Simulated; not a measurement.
# RhSm, r2SCAN: a self-consistent calculation at fixed positions

Program: an electronic-structure code (development build), plane waves with its own PAW datasets. The cell is a slab in vacuum. It was generated, and needn't be a real material.

## Input

Lengths are in Å, energies in eV and positions fractional. Keys for the starting density, mixing and convergence are left out.

```yaml
crystal:
  lattice:
    - [3.519375, 0.0, 0.0]
    - [0.005092, 3.517794, 0.0]
    - [0.0, 0.0, 14.711258]
  atoms:
    - { symbol: Rh, position: [0.043051, 0.990257, 0.175011], spin: 1.0 }
    - { symbol: Sm, position: [0.524515, 0.536286, 0.057854], spin: -5.0 }
kpoints:
  mp_grid: { grid: [5, 5, 1], shift: [0.0, 0.0, 0.0] }
magnetization:
  spin_polarized: true
scf:
  occupations: { method: fermi_dirac, width: 0.1257 }
hamiltonian:
  pseudopotentials: { kind: paw }
  xc: r2scan
basis:
  ecutwfc: 500
```

## Result

- Free energy: -14671.9727 eV per cell, -7335.9863 eV per atom (its zero depends on the PAW datasets)
- Energy extrapolated to zero smearing: -14671.8598 eV per cell
- Valence electrons: 33
- k-points at the start of the run: 13
- Spin: collinear
- Total spin moment of the cell: about -5.6 μB

Electrons near each atom are the smooth valence density's integral over a sphere (radii in Å: Rh 1.40, Sm 1.40). The spheres may overlap, only waves up to 11 Å⁻¹ are summed, and the values aren't ionic charges. The spin moments are the program's own, from other spheres that don't overlap.

| Atom | Electrons | Spin moment, μB |
|---|---|---|
| Rh 1 | 15.97 | 0.65 |
| Sm 2 | 13.77 | -5.67 |

Long-wave Fourier components of the smooth valence density, as its integral over the cell times exp(-iG·r), in electrons:

| h k l | d, Å | Re | Im |
|---|---|---|---|
| 0 0 1 | 14.711 | 22.0 | -20.4 |
| 0 0 2 | 7.356 | 1.27 | -22.2 |
| 0 0 3 | 4.904 | -8.50 | -8.91 |
| 0 0 4 | 3.678 | -2.90 | 1.36 |
| 1 0 0 | 3.519 | 1.81 | -1.70 |
| 0 1 0 | 3.518 | 2.37 | 2.98 |
| 1 0 1 | 3.423 | -6.00 | -6.75 |
| 1 0 -1 | 3.423 | -1.44 | 6.62 |
| 0 1 1 | 3.421 | -1.97 | -4.72 |
| 0 1 -1 | 3.421 | -4.85 | 9.49 |
| 1 0 2 | 3.175 | -14.5 | -0.01 |
| 1 0 -2 | 3.175 | -11.5 | 5.58 |
| 0 1 2 | 3.174 | -11.2 | -2.06 |
| 0 1 -2 | 3.174 | -15.1 | 4.35 |

This state isn't known to be the ground state. An open f shell has many self-consistent states, and a run often ends in a higher one.
